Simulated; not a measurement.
# P3BaZr, PBE: a self-consistent calculation at fixed positions

Program: an electronic-structure code (development build), plane waves with its own PAW datasets. The cell is a known structure type with other elements put in, then strained and with its atoms displaced. It was generated, and needn't be a real material.

## Input

Lengths are in Å, energies in eV and positions fractional. Keys for the starting density, mixing and convergence are left out.

```yaml
crystal:
  lattice:
    - [4.763561, -0.058417, -0.008687]
    - [-0.058417, 4.696966, 0.10782]
    - [-0.008687, 0.10782, 4.636906]
  atoms:
    - { symbol: P, position: [0.033786, 0.521275, 0.524997] }
    - { symbol: P, position: [0.508606, 0.990117, 0.459601] }
    - { symbol: P, position: [0.49861, 0.471794, 0.014203] }
    - { symbol: Ba, position: [0.029036, 0.97084, 0.989679] }
    - { symbol: Zr, position: [0.487603, 0.507805, 0.507251] }
kpoints:
  mp_grid: { grid: [4, 4, 4], shift: [0.5, 0.0, 0.0] }
magnetization:
  spin_polarized: false
scf:
  occupations: { method: fermi_dirac }
  lower_state_search: "off"
hamiltonian:
  pseudopotentials: { kind: paw }
  xc: pbe
basis:
  ecutwfc: 420
```

## Result

- Free energy: -12401.1793 eV per cell, -2480.2359 eV per atom (its zero depends on the PAW datasets)
- Energy extrapolated to zero smearing: -12401.1038 eV per cell
- Valence electrons: 37
- k-points at the start of the run: 32
- Spin: not polarised

Electrons near each atom are the smooth valence density's integral over a sphere (radii in Å: P 1.39, Ba 1.40, Zr 1.40). The spheres may overlap, only waves up to 11 Å⁻¹ are summed, and the values aren't ionic charges.

| Atom | Electrons |
|---|---|
| P 1 | 4.78 |
| P 2 | 4.69 |
| P 3 | 4.72 |
| Ba 4 | 7.43 |
| Zr 5 | 11.07 |

Long-wave Fourier components of the smooth valence density, as its integral over the cell times exp(-iG·r), in electrons:

| h k l | d, Å | Re | Im |
|---|---|---|---|
| 1 0 0 | 4.763 | -6.18 | -2.42 |
| 0 1 0 | 4.692 | -6.03 | 1.65 |
| 0 0 1 | 4.633 | -5.86 | 0.20 |
| 1 -1 0 | 3.384 | 8.45 | -0.51 |
| 0 1 1 | 3.376 | 8.66 | -1.16 |
| 1 0 -1 | 3.326 | 8.34 | -0.88 |
| 1 0 1 | 3.316 | 8.67 | 1.18 |
| 1 1 0 | 3.302 | 8.63 | 1.34 |
| 0 1 -1 | 3.223 | 8.37 | 0.30 |
| 1 -1 -1 | 2.780 | 1.61 | -2.75 |
| 1 1 1 | 2.729 | 1.44 | 0.04 |
| 1 -1 1 | 2.688 | 1.37 | -1.79 |
| 1 1 -1 | 2.651 | 1.32 | -0.77 |
| 2 0 0 | 2.381 | 8.68 | -0.50 |

This state isn't known to be the ground state.
